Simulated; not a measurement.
# Er2B6Mo2, RPBE: a self-consistent calculation at fixed positions

Program: an electronic-structure code (development build), plane waves with its own PAW datasets. The cell is strained, with displaced atoms. It was generated, and needn't be a real material.

## Input

Lengths are in Å, energies in eV and positions fractional. Keys for the starting density, mixing and convergence are left out.

```yaml
crystal:
  lattice:
    - [6.737895, 0.049609, 0.014151]
    - [0.023024, 3.13592, -0.002431]
    - [-1.065678, -0.012005, 5.203572]
  atoms:
    - { symbol: Er, position: [0.299966, 0.254445, 0.824654] }
    - { symbol: Er, position: [0.697943, 0.73851, 0.175775] }
    - { symbol: B, position: [0.987023, 0.287334, 0.411726] }
    - { symbol: B, position: [0.000807, 0.772979, 0.593069] }
    - { symbol: Mo, position: [0.784897, 0.229734, 0.695114] }
    - { symbol: Mo, position: [0.227908, 0.723704, 0.318794] }
    - { symbol: B, position: [0.998246, 0.256585, 0.078754] }
    - { symbol: B, position: [0.011322, 0.763445, 0.911812] }
    - { symbol: B, position: [0.475614, 0.253557, 0.420944] }
    - { symbol: B, position: [0.518167, 0.73265, 0.568341] }
kpoints:
  mp_grid: { grid: [3, 6, 4], shift: [0.5, 0.5, 0.0] }
magnetization:
  spin_polarized: false
scf:
  occupations: { method: fermi_dirac }
  lower_state_search: "off"
hamiltonian:
  pseudopotentials: { kind: paw }
  xc: rpbe
basis:
  ecutwfc: 420
```

## Result

- Free energy: -35068.3689 eV per cell, -3506.8369 eV per atom (its zero depends on the PAW datasets)
- Energy extrapolated to zero smearing: -35067.8680 eV per cell
- Valence electrons: 90
- k-points at the start of the run: 36
- Spin: not polarised

Electrons near each atom are the smooth valence density's integral over a sphere (radii in Å: Er 1.40, B 1.15, Mo 1.40). The spheres may overlap, only waves up to 11 Å⁻¹ are summed, and the values aren't ionic charges.

| Atom | Electrons |
|---|---|
| Er 1 | 20.30 |
| Er 2 | 20.29 |
| B 3 | 3.33 |
| B 4 | 3.46 |
| Mo 5 | 13.11 |
| Mo 6 | 13.09 |
| B 7 | 3.33 |
| B 8 | 3.43 |
| B 9 | 3.28 |
| B 10 | 3.29 |

Long-wave Fourier components of the smooth valence density, as its integral over the cell times exp(-iG·r), in electrons:

| h k l | d, Å | Re | Im |
|---|---|---|---|
| 1 0 0 | 6.603 | -2.99 | -0.32 |
| 0 0 1 | 5.206 | 4.23 | 0.40 |
| 1 0 -1 | 4.551 | -13.6 | -0.71 |
| 1 0 1 | 3.743 | 8.42 | 1.79 |
| 2 0 0 | 3.302 | -31.2 | 1.17 |
| 0 1 0 | 3.136 | -2.10 | -0.05 |
| 2 0 -1 | 3.078 | 12.7 | -0.84 |
| 1 1 0 | 2.848 | -11.9 | 0.77 |
| 1 -1 0 | 2.817 | 13.1 | 2.17 |
| 0 1 -1 | 2.688 | -33.0 | -3.34 |
| 0 1 1 | 2.684 | 32.7 | 2.03 |
| 1 0 -2 | 2.604 | -25.2 | -0.59 |
| 0 0 2 | 2.603 | -21.5 | 0.98 |
| 1 1 -1 | 2.596 | -8.10 | -1.53 |

This state isn't known to be the ground state.
